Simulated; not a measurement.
# BaTiO3, HSE06: a self-consistent calculation at fixed positions

Program: an electronic-structure code (development build), plane waves with its own PAW datasets. The cell matches entry 1542140 of the Crystallography Open Database, at 0.979 times its volume per atom.

## Input

Lengths are in Å, energies in eV and positions fractional. Keys for the starting density, mixing and convergence are left out.

```yaml
crystal:
  lattice:
    - [3.96711037, 0.0, 0.0]
    - [0.0, 3.96711037, 0.0]
    - [0.0, 0.0, 3.96711037]
  atoms:
    - { symbol: Ba, position: [0.0, 0.0, 0.0] }
    - { symbol: Ti, position: [0.5, 0.5, 0.5], spin: 1.0 }
    - { symbol: O, position: [0.0, 0.5, 0.5] }
    - { symbol: O, position: [0.5, 0.0, 0.5] }
    - { symbol: O, position: [0.5, 0.5, 0.0] }
kpoints:
  mp_grid: { grid: [3, 3, 3], shift: [0, 0, 0] }
magnetization:
  spin_polarized: true
scf:
  occupations: { method: cold, width: 0.0162 }
hamiltonian:
  pseudopotentials: { kind: paw }
  xc: hse06
basis:
  ecutwfc: 420
```

## Result

The hybrid ran on the mesh above. Its free energy and density were then corrected to a 5×5×5 mesh, by adding the change that a PBE run showed between the two meshes.

- Free energy: -10163.4708 eV per cell, -2032.6942 eV per atom (its zero depends on the PAW datasets)
- Valence electrons: 40
- k-points at the start of the run: 4
- Spin: collinear, with every site's spin moment under 0.01 μB

Electrons near each atom are the smooth valence density's integral over a sphere (radii in Å: Ba 1.40, Ti 1.40, O 0.95). The spheres may overlap, only waves up to 11 Å⁻¹ are summed, and the values aren't ionic charges.

| Atom | Electrons |
|---|---|
| Ba 1 | 7.45 |
| Ti 2 | 11.72 |
| O 3 | 5.76 |
| O 4 | 5.76 |
| O 5 | 5.76 |

Long-wave Fourier components of the smooth valence density, as its integral over the cell times exp(-iG·r), in electrons:

| h k l | d, Å | Re | Im |
|---|---|---|---|
| 0 0 1 | 3.967 | -8.47 | 0.00 |
| 0 1 0 | 3.967 | -8.47 | 0.00 |
| 1 0 0 | 3.967 | -8.47 | 0.00 |
| 0 1 1 | 2.805 | 5.35 | 0.00 |
| 0 1 -1 | 2.805 | 5.35 | 0.00 |
| 1 0 1 | 2.805 | 5.35 | 0.00 |
| 1 0 -1 | 2.805 | 5.35 | 0.00 |
| 1 1 0 | 2.805 | 5.35 | 0.00 |
| 1 -1 0 | 2.805 | 5.35 | 0.00 |
| 1 1 1 | 2.290 | 7.06 | 0.00 |
| 1 1 -1 | 2.290 | 7.06 | 0.00 |
| 1 -1 1 | 2.290 | 7.06 | 0.00 |
| 1 -1 -1 | 2.290 | 7.06 | 0.00 |
| 0 0 2 | 1.984 | 14.6 | 0.00 |

This state isn't known to be the ground state. A hybrid can settle in a wrong state on a partly filled d or f shell, so these values are doubtful.
